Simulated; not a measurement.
# Pb3Tb, HSE06: a self-consistent calculation at fixed positions

Program: an electronic-structure code (development build), plane waves with its own PAW datasets. The cell matches entry 1538899 of the Crystallography Open Database, at 1.005 times its volume per atom.

## Input

Lengths are in Å, energies in eV and positions fractional. Keys for the starting density, mixing and convergence are left out.

```yaml
crystal:
  lattice:
    - [4.817893, 0.0, 0.0]
    - [0.0, 4.817893, 0.0]
    - [0.0, 0.0, 4.817893]
  atoms:
    - { symbol: Pb, position: [0.0, 0.5, 0.5] }
    - { symbol: Pb, position: [0.5, 0.0, 0.5] }
    - { symbol: Pb, position: [0.5, 0.5, 0.0] }
    - { symbol: Tb, position: [0.0, 0.0, 0.0] }
kpoints:
  mp_grid: { grid: [2, 2, 2], shift: [0, 0, 0] }
magnetization:
  spin_polarized: false
scf:
  occupations: { method: methfessel_paxton, width: 0.0215 }
hamiltonian:
  pseudopotentials: { kind: paw }
  xc: hse06
basis:
  ecutwfc: 420
```

## Result

The hybrid ran on the mesh above. Its free energy and density were then corrected to a 4×4×4 mesh, by adding the change that a PBE run showed between the two meshes.

- Free energy: -45669.6552 eV per cell, -11417.4138 eV per atom (its zero depends on the PAW datasets)
- Valence electrons: 61
- Spin: not polarised

Electrons near each atom are the smooth valence density's integral over a sphere (radii in Å: Pb 1.40, Tb 1.40). The spheres may overlap, only waves up to 11 Å⁻¹ are summed, and the values aren't ionic charges.

| Atom | Electrons |
|---|---|
| Pb 1 | 12.06 |
| Pb 2 | 12.04 |
| Pb 3 | 12.08 |
| Tb 4 | 16.66 |

Long-wave Fourier components of the smooth valence density, as its integral over the cell times exp(-iG·r), in electrons:

| h k l | d, Å | Re | Im |
|---|---|---|---|
| 0 0 1 | 4.818 | 4.42 | 0.00 |
| 0 1 0 | 4.818 | 4.41 | 0.00 |
| 1 0 0 | 4.818 | 4.39 | 0.00 |
| 0 1 1 | 3.407 | 4.05 | 0.00 |
| 0 1 -1 | 3.407 | 4.05 | 0.00 |
| 1 0 1 | 3.407 | 3.97 | 0.00 |
| 1 0 -1 | 3.407 | 3.97 | 0.00 |
| 1 1 0 | 3.407 | 4.08 | 0.00 |
| 1 -1 0 | 3.407 | 4.08 | 0.00 |
| 1 1 1 | 2.782 | 31.4 | 0.00 |
| 1 1 -1 | 2.782 | 31.4 | 0.00 |
| 1 -1 1 | 2.782 | 31.4 | 0.00 |
| 1 -1 -1 | 2.782 | 31.4 | 0.00 |
| 0 0 2 | 2.409 | 26.7 | 0.00 |

A later search on this cell and these settings reached a lower state, so the state above isn't the ground state.
